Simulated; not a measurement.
# AgBa, a composed functional: a self-consistent calculation at fixed positions

Program: an electronic-structure code (development build), plane waves with its own PAW datasets. The cell is a known structure type with other elements put in, at an estimated volume. It was generated, and needn't be a real material.

## Input

Lengths are in Å, energies in eV and positions fractional. Keys for the starting density, mixing and convergence are left out.

```yaml
crystal:
  lattice:
    - [3.886902, 0.0, 0.0]
    - [0.0, 3.886902, 0.0]
    - [0.0, 0.0, 3.886902]
  atoms:
    - { symbol: Ag, position: [0.0, 0.0, 0.0] }
    - { symbol: Ba, position: [0.5, 0.5, 0.5] }
kpoints:
  mp_grid: { grid: [3, 3, 3], shift: [0, 0, 0] }
magnetization:
  spin_polarized: false
scf:
  occupations: { method: methfessel_paxton, width: 0.014 }
hamiltonian:
  pseudopotentials: { kind: paw }
  xc:
    exchange: pbe
    correlation: pbe
    exx: { coeff: 0.482, omega: 0.196 }
basis:
  ecutwfc: 420
```

## Result

The hybrid ran on the mesh above. Its free energy and density were then corrected to a 5×5×5 mesh, by adding the change that a PBE run showed between the two meshes.

- Free energy: -13555.8343 eV per cell, -6777.9172 eV per atom (its zero depends on the PAW datasets)
- Valence electrons: 29
- k-points at the start of the run: 4
- Spin: not polarised

Electrons near each atom are the smooth valence density's integral over a sphere (radii in Å: Ag 1.40, Ba 1.40). The spheres may overlap, only waves up to 11 Å⁻¹ are summed, and the values aren't ionic charges.

| Atom | Electrons |
|---|---|
| Ag 1 | 18.14 |
| Ba 2 | 7.40 |

Long-wave Fourier components of the smooth valence density, as the integral over the cell of the density times exp(-iG·r), in electrons:

| h k l | d, Å | Re | Im |
|---|---|---|---|
| 0 0 1 | 3.887 | 9.85 | 0.00 |
| 0 1 0 | 3.887 | 9.85 | 0.00 |
| 1 0 0 | 3.887 | 9.85 | 0.00 |
| 0 1 1 | 2.748 | 14.7 | 0.00 |
| 0 1 -1 | 2.748 | 14.7 | 0.00 |
| 1 0 1 | 2.748 | 14.7 | 0.00 |
| 1 0 -1 | 2.748 | 14.7 | 0.00 |
| 1 1 0 | 2.748 | 14.7 | 0.00 |
| 1 -1 0 | 2.748 | 14.7 | 0.00 |
| 1 1 1 | 2.244 | 7.97 | 0.00 |
| 1 1 -1 | 2.244 | 7.97 | 0.00 |
| 1 -1 1 | 2.244 | 7.97 | 0.00 |
| 1 -1 -1 | 2.244 | 7.97 | 0.00 |
| 0 0 2 | 1.944 | 8.83 | 0.00 |

This state isn't known to be the ground state.
